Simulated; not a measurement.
# Pb4Cd3Au4, r2SCAN: a self-consistent calculation at fixed positions

Program: an electronic-structure code (development build), plane waves with its own PAW datasets. The cell is a crystal's, with a point defect. It was generated, and needn't be a real material.

## Input

Lengths are in Å, energies in eV and positions fractional. Keys for the starting density, mixing and convergence are left out.

```yaml
crystal:
  lattice:
    - [7.551968, 0.001888, 0.001459]
    - [0.001117, 4.465104, 3.0e-06]
    - [0.001746, 6.0e-06, 9.016053]
  atoms:
    - { symbol: Pb, position: [0.044697, 0.239786, 0.685273] }
    - { symbol: Pb, position: [0.458246, 0.760126, 0.18645] }
    - { symbol: Pb, position: [0.536194, 0.248177, 0.815972] }
    - { symbol: Pb, position: [0.957368, 0.750754, 0.322762] }
    - { symbol: Cd, position: [0.356104, 0.74339, 0.561651] }
    - { symbol: Cd, position: [0.631756, 0.27092, 0.441538] }
    - { symbol: Cd, position: [0.861649, 0.738347, 0.936462] }
    - { symbol: Au, position: [0.250284, 0.244857, 0.369409] }
    - { symbol: Au, position: [0.243673, 0.749564, 0.871983] }
    - { symbol: Au, position: [0.752969, 0.246909, 0.129686] }
    - { symbol: Au, position: [0.735546, 0.763149, 0.620681] }
kpoints:
  mp_grid: { grid: [3, 4, 2], shift: [0.5, 0.5, 0.0] }
magnetization:
  spin_polarized: false
scf:
  occupations: { method: fermi_dirac }
  lower_state_search: "off"
hamiltonian:
  pseudopotentials: { kind: paw }
  xc: r2scan
basis:
  ecutwfc: 500
```

## Result

- Free energy: -125142.2546 eV per cell, -11376.5686 eV per atom (its zero depends on the PAW datasets)
- Energy extrapolated to zero smearing: -125142.1805 eV per cell
- Valence electrons: 192
- k-points at the start of the run: 12
- Spin: not polarised

Electrons near each atom are the smooth valence density's integral over a sphere (radii in Å: Pb 1.40, Cd 1.40, Au 1.40). The spheres may overlap, only waves up to 11 Å⁻¹ are summed, and the values aren't ionic charges.

| Atom | Electrons |
|---|---|
| Pb 1 | 11.88 |
| Pb 2 | 11.88 |
| Pb 3 | 11.89 |
| Pb 4 | 11.88 |
| Cd 5 | 18.67 |
| Cd 6 | 18.68 |
| Cd 7 | 18.63 |
| Au 8 | 17.78 |
| Au 9 | 17.75 |
| Au 10 | 17.77 |
| Au 11 | 17.81 |

Long-wave Fourier components of the smooth valence density, as its integral over the cell times exp(-iG·r), in electrons:

| h k l | d, Å | Re | Im |
|---|---|---|---|
| 0 0 1 | 9.016 | -18.8 | 6.99 |
| 1 0 0 | 7.552 | -12.8 | 12.6 |
| 1 0 1 | 5.790 | 21.3 | 16.1 |
| 1 0 -1 | 5.788 | 9.81 | 8.13 |
| 0 0 2 | 4.508 | 6.48 | 12.2 |
| 0 1 0 | 4.465 | -0.58 | 16.4 |
| 0 1 1 | 4.001 | -23.7 | 13.7 |
| 0 1 -1 | 4.001 | 24.6 | 13.0 |
| 1 0 2 | 3.872 | 17.6 | 18.7 |
| 1 0 -2 | 3.870 | -31.5 | 1.27 |
| 1 1 0 | 3.844 | 12.1 | 8.82 |
| 1 -1 0 | 3.843 | -10.3 | -11.1 |
| 2 0 0 | 3.776 | -31.1 | 12.0 |
| 1 1 1 | 3.537 | 8.81 | 5.08 |

This state isn't known to be the ground state.
